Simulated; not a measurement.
# Li4O4Cu2, PBE: a self-consistent calculation at fixed positions

Program: an electronic-structure code (development build), plane waves with its own PAW datasets. The cell matches entry 1540095 of the Crystallography Open Database, at 0.980 times its volume per atom.

## Input

Lengths are in Å, energies in eV and positions fractional. Keys for the starting density, mixing and convergence are left out.

```yaml
crystal:
  lattice:
    - [0.0, 0.0, 9.26085607]
    - [-3.60760204, 2.82126358, 0.0]
    - [1.80380102, 1.41063179, -4.63042803]
  atoms:
    - { symbol: Li, position: [0.2187, 0.5, 0.0] }
    - { symbol: Li, position: [0.7187, 0.0, 0.0] }
    - { symbol: Li, position: [0.2813, 0.0, 0.0] }
    - { symbol: Li, position: [0.7813, 0.5, 0.0] }
    - { symbol: O, position: [0.3927, 0.25, 0.5] }
    - { symbol: O, position: [0.8927, 0.75, 0.5] }
    - { symbol: O, position: [0.1073, 0.25, 0.5] }
    - { symbol: O, position: [0.6073, 0.75, 0.5] }
    - { symbol: Cu, position: [0.0, 0.0, 0.0] }
    - { symbol: Cu, position: [0.5, 0.5, 0.0] }
kpoints:
  mp_grid: { grid: [5, 4, 8], shift: [0.5, 0.5, 0.5] }
magnetization:
  spin_polarized: true
scf:
  occupations: { method: fermi_dirac }
hamiltonian:
  pseudopotentials: { kind: paw }
  xc: pbe
basis:
  ecutwfc: 420
```

## Result

- Free energy: -16342.5851 eV per cell, -1634.2585 eV per atom (its zero depends on the PAW datasets)
- Energy extrapolated to zero smearing: -16342.5727 eV per cell
- Valence electrons: 74
- k-points at the start of the run: 80
- Spin: collinear
- Total spin moment of the cell: about 1.9 μB

Electrons near each atom are the smooth valence density's integral over a sphere (radii in Å: Li 1.40, O 0.95, Cu 1.40). The spheres may overlap, only waves up to 11 Å⁻¹ are summed, and the values aren't ionic charges. The spin moments are the program's own, from other spheres that don't overlap.

| Atom | Electrons | Spin moment, μB |
|---|---|---|
| Li 1 | 4.12 | 0.01 |
| Li 2 | 4.12 | 0.01 |
| Li 3 | 4.12 | 0.01 |
| Li 4 | 4.12 | 0.01 |
| O 5 | 5.73 | 0.18 |
| O 6 | 5.73 | 0.18 |
| O 7 | 5.73 | 0.18 |
| O 8 | 5.73 | 0.18 |
| Cu 9 | 19.21 | 0.57 |
| Cu 10 | 19.21 | 0.57 |

Long-wave Fourier components of the smooth valence density, as its integral over the cell times exp(-iG·r), in electrons:

| h k l | d, Å | Re | Im |
|---|---|---|---|
| 2 0 -1 | 4.630 | 19.9 | 0.00 |
| 1 1 -1 | 3.361 | 40.8 | 0.00 |
| 1 -1 0 | 3.361 | 40.8 | 0.00 |
| 1 -1 -1 | 2.699 | 15.6 | 0.00 |
| 1 1 0 | 2.699 | 15.6 | 0.00 |
| 3 1 -2 | 2.345 | 15.7 | 0.00 |
| 3 -1 -1 | 2.345 | 15.7 | 0.00 |
| 4 0 -2 | 2.315 | 16.9 | 0.00 |
| 0 2 0 | 2.222 | 17.2 | 0.00 |
| 0 0 1 | 2.222 | 17.2 | 0.00 |
| 3 1 -1 | 2.083 | 38.6 | 0.00 |
| 3 -1 -2 | 2.083 | 38.6 | 0.00 |
| 2 -2 -1 | 2.004 | 19.9 | 0.00 |
| 2 0 -2 | 2.004 | 19.9 | 0.00 |

This state isn't known to be the ground state.
